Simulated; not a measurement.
# Dy2H4, r2SCAN: a self-consistent calculation at fixed positions

Program: an electronic-structure code (development build), plane waves with its own PAW datasets. The cell is a slab in vacuum. It was generated, and needn't be a real material.

## Input

Lengths are in Å, energies in eV and positions fractional. Keys for the starting density, mixing and convergence are left out.

```yaml
crystal:
  lattice:
    - [3.857785, 0.0, 0.0]
    - [1.904299, -3.116805, 0.0]
    - [0.0, 0.0, 22.34637585]
  atoms:
    - { symbol: Dy, position: [0.197465, 0.365549, 0.48349227] }
    - { symbol: Dy, position: [0.480604, 0.762537, 0.61962512] }
    - { symbol: H, position: [0.248092, 0.285296, 0.38037488] }
    - { symbol: H, position: [0.576915, 0.744022, 0.52170259] }
    - { symbol: H, position: [0.948092, 0.028188, 0.44362297] }
    - { symbol: H, position: [0.26272, 0.280147, 0.58762035] }
kpoints:
  mp_grid: { grid: [6, 6, 1], shift: [0.5, 0.0, 0.0] }
magnetization:
  spin_polarized: false
scf:
  occupations: { method: fermi_dirac, width: 0.0719 }
  lower_state_search: "off"
hamiltonian:
  pseudopotentials: { kind: paw }
  xc: r2scan
efield:
  axis: 3
  dipole_correction: true
  amplitude: -0.055
basis:
  ecutwfc: 500
```

## Result

- Free energy: -21290.0706 eV per cell, -3548.3451 eV per atom (its zero depends on the PAW datasets)
- Energy extrapolated to zero smearing: -21289.8943 eV per cell
- Valence electrons: 44
- k-points at the start of the run: 18
- Spin: not polarised

Electrons near each atom are the smooth valence density's integral over a sphere (radii in Å: Dy 1.40, H 0.66). The spheres may overlap, only waves up to 11 Å⁻¹ are summed, and the values aren't ionic charges.

| Atom | Electrons |
|---|---|
| Dy 1 | 17.79 |
| Dy 2 | 17.92 |
| H 3 | 0.52 |
| H 4 | 0.71 |
| H 5 | 0.65 |
| H 6 | 0.75 |

Long-wave Fourier components of the smooth valence density, as the integral over the cell of the density times exp(-iG·r), in electrons:

| h k l | d, Å | Re | Im |
|---|---|---|---|
| 0 0 1 | 22.346 | -37.6 | 11.0 |
| 0 0 2 | 11.173 | 22.1 | -14.6 |
| 0 0 3 | 7.449 | -6.42 | 8.33 |
| 0 0 4 | 5.587 | -1.90 | 4.17 |
| 0 0 5 | 4.469 | 0.35 | -16.2 |
| 0 0 6 | 3.724 | 7.82 | 21.9 |
| 1 0 0 | 3.292 | -8.85 | -15.2 |
| 1 1 0 | 3.269 | -12.7 | -8.37 |
| 1 0 1 | 3.257 | 5.08 | 4.48 |
| 1 0 -1 | 3.257 | 5.59 | 24.2 |
| 1 1 1 | 3.234 | 22.2 | 6.28 |
| 1 1 -1 | 3.234 | 2.84 | 3.47 |
| 0 0 7 | 3.192 | -16.4 | -19.8 |
| 1 0 2 | 3.158 | 4.07 | 2.48 |

This state isn't known to be the ground state. Spin polarisation was switched off, and a magnetic state may lie much lower.
